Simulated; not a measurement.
# Fe2C2O6, r2SCAN: a self-consistent calculation at fixed positions

Program: an electronic-structure code (development build), plane waves with its own PAW datasets. The cell matches entry 9016599 of the Crystallography Open Database, at 1.010 times its volume per atom.

## Input

Lengths are in Å, energies in eV and positions fractional. Keys for the starting density, mixing and convergence are left out.

```yaml
crystal:
  lattice:
    - [2.29487447, 1.32494766, 4.77868609]
    - [-2.29487447, 1.32494766, 4.77868609]
    - [0.0, -2.64989532, 4.77868609]
  atoms:
    - { symbol: Fe, position: [0.0, 0.0, 0.0] }
    - { symbol: Fe, position: [0.5, 0.5, 0.5] }
    - { symbol: C, position: [0.25, 0.25, 0.25] }
    - { symbol: C, position: [0.75, 0.75, 0.75] }
    - { symbol: O, position: [0.5277, 0.9723, 0.25] }
    - { symbol: O, position: [0.25, 0.5277, 0.9723] }
    - { symbol: O, position: [0.9723, 0.25, 0.5277] }
    - { symbol: O, position: [0.4723, 0.0277, 0.75] }
    - { symbol: O, position: [0.75, 0.4723, 0.0277] }
    - { symbol: O, position: [0.0277, 0.75, 0.4723] }
kpoints:
  mp_grid: { grid: [5, 5, 5], shift: [0.5, 0.5, 0.5] }
magnetization:
  spin_polarized: false
scf:
  occupations: { method: fermi_dirac }
  lower_state_search: "off"
hamiltonian:
  pseudopotentials: { kind: paw }
  xc: r2scan
basis:
  ecutwfc: 500
```

## Result

- Free energy: -12883.0310 eV per cell, -1288.3031 eV per atom (its zero depends on the PAW datasets)
- Energy extrapolated to zero smearing: -12883.0308 eV per cell
- Valence electrons: 76
- k-points at the start of the run: 19
- Spin: not polarised

Electrons near each atom are the smooth valence density's integral over a sphere (radii in Å: Fe 1.40, C 1.06, O 0.95). The spheres may overlap, only waves up to 11 Å⁻¹ are summed, and the values aren't ionic charges.

| Atom | Electrons |
|---|---|
| Fe 1 | 15.83 |
| Fe 2 | 15.83 |
| C 3 | 6.08 |
| C 4 | 6.08 |
| O 5 | 6.03 |
| O 6 | 6.03 |
| O 7 | 6.03 |
| O 8 | 6.03 |
| O 9 | 6.03 |
| O 10 | 6.03 |

Long-wave Fourier components of the smooth valence density, as its integral over the cell times exp(-iG·r), in electrons:

| h k l | d, Å | Re | Im |
|---|---|---|---|
| 1 0 1 | 3.476 | 13.6 | 0.00 |
| 0 1 1 | 3.476 | 13.6 | 0.00 |
| 1 1 0 | 3.476 | 13.6 | 0.00 |
| 1 1 2 | 2.662 | 30.0 | 0.00 |
| 2 1 1 | 2.662 | 30.0 | 0.00 |
| 1 2 1 | 2.662 | 30.0 | 0.00 |
| 2 2 2 | 2.389 | -5.64 | 0.00 |
| 0 1 -1 | 2.295 | 12.6 | 0.00 |
| 1 0 -1 | 2.295 | 12.6 | 0.00 |
| 1 -1 0 | 2.295 | 12.6 | 0.00 |
| 1 0 2 | 2.069 | 14.6 | 0.00 |
| 2 0 1 | 2.069 | -14.6 | 0.00 |
| 0 1 2 | 2.069 | -14.6 | 0.00 |
| 2 1 0 | 2.069 | 14.6 | 0.00 |

This state isn't known to be the ground state.
